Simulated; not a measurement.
# S2, PBE: a self-consistent calculation at fixed positions

Program: an electronic-structure code (development build), plane waves with its own PAW datasets. The system is an isolated atom, molecule or cluster in a periodic box.

## Input

Lengths are in Å, energies in eV and positions fractional. Keys for the starting density, mixing and convergence are left out.

```yaml
crystal:
  lattice:
    - [8.442849, 0.0, 0.0]
    - [0.0, 10.925991, 0.0]
    - [0.0, 0.0, 8.248443]
  atoms:
    - { symbol: S, position: [0.656202, 0.742642, 0.179572] }
    - { symbol: S, position: [0.526683, 0.870779, 0.91046] }
kpoints:
  mp_grid: { grid: [1, 1, 1], shift: [0.0, 0.0, 0.0] }
magnetization:
  spin_polarized: false
scf:
  occupations: { method: fermi_dirac }
  lower_state_search: "off"
hamiltonian:
  pseudopotentials: { kind: paw }
  xc: pbe
basis:
  ecutwfc: 420
```

## Result

- Free energy: -1799.1150 eV per cell, -899.5575 eV per atom (its zero depends on the PAW datasets)
- Energy extrapolated to zero smearing: -1798.9748 eV per cell
- Valence electrons: 12
- k-points at the start of the run: 1
- Spin: not polarised

Electrons near each atom are the smooth valence density's integral over a sphere (radii in Å: S 1.32). The spheres may overlap, only waves up to 11 Å⁻¹ are summed, and the values aren't ionic charges.

| Atom | Electrons |
|---|---|
| S 1 | 4.69 |
| S 2 | 4.69 |

Long-wave Fourier components of the smooth valence density, as its integral over the cell times exp(-iG·r), in electrons:

| h k l | d, Å | Re | Im |
|---|---|---|---|
| 0 1 0 | 10.926 | 3.60 | 9.66 |
| 1 0 0 | 8.443 | -8.23 | 5.33 |
| 0 0 1 | 8.248 | 6.85 | -1.99 |
| 1 1 0 | 6.681 | -7.95 | -5.92 |
| 1 -1 0 | 6.681 | 1.50 | 6.78 |
| 0 1 1 | 6.583 | 5.33 | 7.17 |
| 0 1 -1 | 6.583 | 0.24 | 3.28 |
| 1 0 1 | 5.900 | -2.03 | 2.34 |
| 1 0 -1 | 5.900 | -8.18 | 2.46 |
| 0 2 0 | 5.463 | -4.80 | 4.15 |
| 1 1 1 | 5.191 | -5.51 | -2.06 |
| 1 1 -1 | 5.191 | -3.58 | -4.73 |
| 1 -1 1 | 5.191 | -0.29 | -0.54 |
| 1 -1 -1 | 5.191 | -0.57 | 8.74 |

This state isn't known to be the ground state.
